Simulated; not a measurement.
# Br8Th2, a composed functional: a self-consistent calculation at fixed positions

Program: an electronic-structure code (development build), plane waves with its own PAW datasets. The cell is a known structure type with other elements put in, at an estimated volume. It was generated, and needn't be a real material.

## Input

Lengths are in Å, energies in eV and positions fractional. Keys for the starting density, mixing and convergence are left out.

```yaml
crystal:
  lattice:
    - [-4.422022, 4.422022, 3.897517]
    - [4.422022, -4.422022, 3.897517]
    - [4.422022, 4.422022, -3.897517]
  atoms:
    - { symbol: Br, position: [0.196, 0.916, 0.28] }
    - { symbol: Br, position: [0.666, 0.886, 0.22] }
    - { symbol: Br, position: [0.636, 0.916, 0.72] }
    - { symbol: Br, position: [0.666, 0.446, 0.78] }
    - { symbol: Br, position: [0.554, 0.334, 0.22] }
    - { symbol: Br, position: [0.084, 0.804, 0.72] }
    - { symbol: Br, position: [0.114, 0.334, 0.78] }
    - { symbol: Br, position: [0.084, 0.364, 0.28] }
    - { symbol: Th, position: [0.0, 0.0, 0.0] }
    - { symbol: Th, position: [0.75, 0.25, 0.5] }
kpoints:
  mp_grid: { grid: [3, 3, 3], shift: [0.0, 0.0, 0.0] }
magnetization:
  spin_polarized: false
scf:
  occupations: { method: fermi_dirac, width: 0.0803 }
  lower_state_search: "off"
hamiltonian:
  pseudopotentials: { kind: paw }
  xc:
    exchange: { pbe: { weight: 1.0, kappa: 0.913, mu: 0.2768 } }
    correlation: pbe
basis:
  ecutwfc: 420
```

## Result

- Free energy: -49236.7241 eV per cell, -4923.6724 eV per atom (its zero depends on the PAW datasets)
- Energy extrapolated to zero smearing: -49236.7241 eV per cell
- Valence electrons: 80
- k-points at the start of the run: 6
- Spin: not polarised

Electrons near each atom are the smooth valence density's integral over a sphere (radii in Å: Br 1.40, Th 1.40). The spheres may overlap, only waves up to 11 Å⁻¹ are summed, and the values aren't ionic charges.

| Atom | Electrons |
|---|---|
| Br 1 | 6.26 |
| Br 2 | 6.26 |
| Br 3 | 6.26 |
| Br 4 | 6.26 |
| Br 5 | 6.26 |
| Br 6 | 6.26 |
| Br 7 | 6.26 |
| Br 8 | 6.26 |
| Th 9 | 8.84 |
| Th 10 | 8.84 |

Long-wave Fourier components of the smooth valence density, as its integral over the cell times exp(-iG·r), in electrons:

| h k l | d, Å | Re | Im |
|---|---|---|---|
| 0 1 0 | 5.848 | 9.66 | -9.66 |
| 0 1 -1 | 5.848 | 9.66 | 9.66 |
| 1 0 0 | 5.848 | 9.66 | 9.66 |
| 1 0 -1 | 5.848 | 9.66 | -9.66 |
| 1 -1 1 | 4.422 | 14.6 | 0.00 |
| 1 -1 -1 | 4.422 | 14.6 | 0.00 |
| 0 1 1 | 3.527 | 0.73 | 0.73 |
| 0 1 -2 | 3.527 | 0.73 | -0.73 |
| 1 0 1 | 3.527 | 0.73 | -0.73 |
| 1 0 -2 | 3.527 | 0.73 | 0.73 |
| 1 -2 0 | 3.527 | 0.73 | -0.73 |
| 1 -2 1 | 3.527 | 0.73 | 0.73 |
| 2 -1 0 | 3.527 | 0.73 | -0.73 |
| 2 -1 -1 | 3.527 | 0.73 | 0.73 |

This state isn't known to be the ground state.
